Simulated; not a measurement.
# Ni2O8Cr4, PBE +U: a self-consistent calculation at fixed positions

Program: an electronic-structure code (development build), plane waves with its own PAW datasets. The cell matches entry 1536758 of the Crystallography Open Database, at 1.027 times its volume per atom.

## Input

Lengths are in Å, energies in eV and positions fractional. Keys for the starting density, mixing and convergence are left out.

```yaml
crystal:
  lattice:
    - [-2.90555408, 2.90555408, 4.28771001]
    - [2.90555408, -2.90555408, 4.28771001]
    - [2.90555408, 2.90555408, -4.28771001]
  atoms:
    - { symbol: Ni, position: [0.0, 0.0, 0.0] }
    - { symbol: Ni, position: [0.75, 0.25, 0.5] }
    - { symbol: O, position: [0.631, 0.392, 0.239] }
    - { symbol: O, position: [0.142, 0.403, 0.261] }
    - { symbol: O, position: [0.153, 0.392, 0.761] }
    - { symbol: O, position: [0.142, 0.881, 0.739] }
    - { symbol: O, position: [0.119, 0.858, 0.261] }
    - { symbol: O, position: [0.608, 0.369, 0.761] }
    - { symbol: O, position: [0.597, 0.858, 0.739] }
    - { symbol: O, position: [0.608, 0.847, 0.239] }
    - { symbol: Cr, position: [0.875, 0.625, 0.25] }
    - { symbol: Cr, position: [0.375, 0.625, 0.25] }
    - { symbol: Cr, position: [0.375, 0.625, 0.75] }
    - { symbol: Cr, position: [0.375, 0.125, 0.75] }
kpoints:
  mp_grid: { grid: [4, 4, 5], shift: [0.0, 0.0, 0.0] }
magnetization:
  spin_polarized: true
scf:
  occupations: { method: fermi_dirac, width: 0.0191 }
hamiltonian:
  pseudopotentials: { kind: paw }
  xc: pbe
  hubbard:
    projectors: all-electron-ortho-atomic
    sites:
      - { species: Cr, l: d, u_eff: 6.67 }
      - { species: Ni, l: d, u_eff: 1.76 }
basis:
  ecutwfc: 420
```

## Result

- Free energy: -29716.7336 eV per cell, -2122.6238 eV per atom (its zero depends on the PAW datasets)
- Energy extrapolated to zero smearing: -29716.7336 eV per cell
- Valence electrons: 140
- k-points at the start of the run: 42 (the crystal's symmetry wasn't imposed)
- Spin: collinear
- Total spin moment of the cell: about 8.0 μB

Electrons near each atom are the smooth valence density's integral over a sphere (radii in Å: Ni 1.38, O 0.95, Cr 1.40). The spheres may overlap, only waves up to 11 Å⁻¹ are summed, and the values aren't ionic charges. The spin moments are the program's own, from other spheres that don't overlap.

| Atom | Electrons | Spin moment, μB |
|---|---|---|
| Ni 1 | 17.80 | -1.56 |
| Ni 2 | 17.80 | -1.56 |
| O 3 | 5.78 | -0.12 |
| O 4 | 5.78 | -0.14 |
| O 5 | 5.78 | -0.14 |
| O 6 | 5.78 | -0.12 |
| O 7 | 5.78 | -0.14 |
| O 8 | 5.78 | -0.14 |
| O 9 | 5.78 | -0.12 |
| O 10 | 5.78 | -0.12 |
| Cr 11 | 13.92 | 2.54 |
| Cr 12 | 13.93 | 2.54 |
| Cr 13 | 13.93 | 2.54 |
| Cr 14 | 13.92 | 2.54 |

Long-wave Fourier components of the smooth valence density, as its integral over the cell times exp(-iG·r), in electrons:

| h k l | d, Å | Re | Im |
|---|---|---|---|
| 0 1 0 | 4.811 | -3.25 | 3.24 |
| 0 1 -1 | 4.811 | -3.25 | -3.24 |
| 1 0 0 | 4.811 | -3.24 | -3.25 |
| 1 0 -1 | 4.811 | -3.24 | 3.25 |
| 0 2 -1 | 2.967 | 27.3 | 0.00 |
| 1 1 0 | 2.967 | 27.3 | -0.06 |
| 1 1 -2 | 2.967 | 27.3 | 0.06 |
| 2 0 -1 | 2.967 | 27.3 | 0.00 |
| 1 -1 1 | 2.906 | 26.6 | -0.05 |
| 1 -1 -1 | 2.906 | 26.6 | 0.05 |
| 1 2 -2 | 2.565 | 21.4 | -21.3 |
| 1 2 -1 | 2.565 | 21.4 | 21.3 |
| 2 1 -2 | 2.565 | 21.3 | 21.4 |
| 2 1 -1 | 2.565 | 21.3 | -21.4 |

This state isn't known to be the ground state.
